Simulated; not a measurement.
# Ni3Se2Pb2, PBE: a self-consistent calculation at fixed positions

Program: an electronic-structure code (development build), plane waves with its own PAW datasets. The cell is strained, with displaced atoms. It was generated, and needn't be a real material.

## Input

Lengths are in Å, energies in eV and positions fractional. Keys for the starting density, mixing and convergence are left out.

```yaml
crystal:
  lattice:
    - [2.665171, 4.677032, 0.095461]
    - [-2.766869, 4.735747, 0.047164]
    - [0.074847, -3.067779, 4.545875]
  atoms:
    - { symbol: Ni, position: [0.988442, 0.019953, 0.487302] }
    - { symbol: Ni, position: [0.573886, 0.952756, 0.540431] }
    - { symbol: Ni, position: [0.96868, 0.477026, 0.455189] }
    - { symbol: Se, position: [0.319556, 0.270799, 0.869065] }
    - { symbol: Se, position: [0.752002, 0.724042, 0.219619] }
    - { symbol: Pb, position: [0.490084, 0.538848, 0.554277] }
    - { symbol: Pb, position: [0.965951, 0.00636, 0.997104] }
kpoints:
  mp_grid: { grid: [4, 4, 4], shift: [0.0, 0.0, 0.5] }
magnetization:
  spin_polarized: false
scf:
  occupations: { method: fermi_dirac }
  lower_state_search: "off"
hamiltonian:
  pseudopotentials: { kind: paw }
  xc: pbe
basis:
  ecutwfc: 420
```

## Result

- Free energy: -52268.2723 eV per cell, -7466.8960 eV per atom (its zero depends on the PAW datasets)
- Energy extrapolated to zero smearing: -52268.2182 eV per cell
- Valence electrons: 114
- k-points at the start of the run: 32
- Spin: not polarised

Electrons near each atom are the smooth valence density's integral over a sphere (radii in Å: Ni 1.38, Se 1.40, Pb 1.40). The spheres may overlap, only waves up to 11 Å⁻¹ are summed, and the values aren't ionic charges.

| Atom | Electrons |
|---|---|
| Ni 1 | 18.16 |
| Ni 2 | 18.67 |
| Ni 3 | 18.58 |
| Se 4 | 15.26 |
| Se 5 | 16.51 |
| Pb 6 | 12.13 |
| Pb 7 | 12.18 |

Long-wave Fourier components of the smooth valence density, as its integral over the cell times exp(-iG·r), in electrons:

| h k l | d, Å | Re | Im |
|---|---|---|---|
| 0 0 1 | 4.591 | -34.1 | -1.37 |
| 0 1 0 | 4.489 | 11.5 | 2.37 |
| 1 0 0 | 4.455 | 11.4 | 14.0 |
| 1 1 -1 | 4.410 | 12.8 | 4.12 |
| 1 1 0 | 3.941 | -18.6 | 1.45 |
| 0 1 -1 | 3.910 | -16.8 | -13.5 |
| 1 0 -1 | 3.805 | -21.7 | 2.32 |
| 1 0 1 | 2.811 | 12.8 | -25.1 |
| 0 1 1 | 2.787 | 14.6 | -2.93 |
| 1 2 -1 | 2.742 | 20.5 | 7.60 |
| 1 1 -2 | 2.739 | 16.4 | 5.82 |
| 1 -1 0 | 2.715 | 22.9 | 9.67 |
| 2 1 -1 | 2.690 | 20.0 | 9.57 |
| 1 1 1 | 2.409 | -2.81 | 12.1 |

This state isn't known to be the ground state.
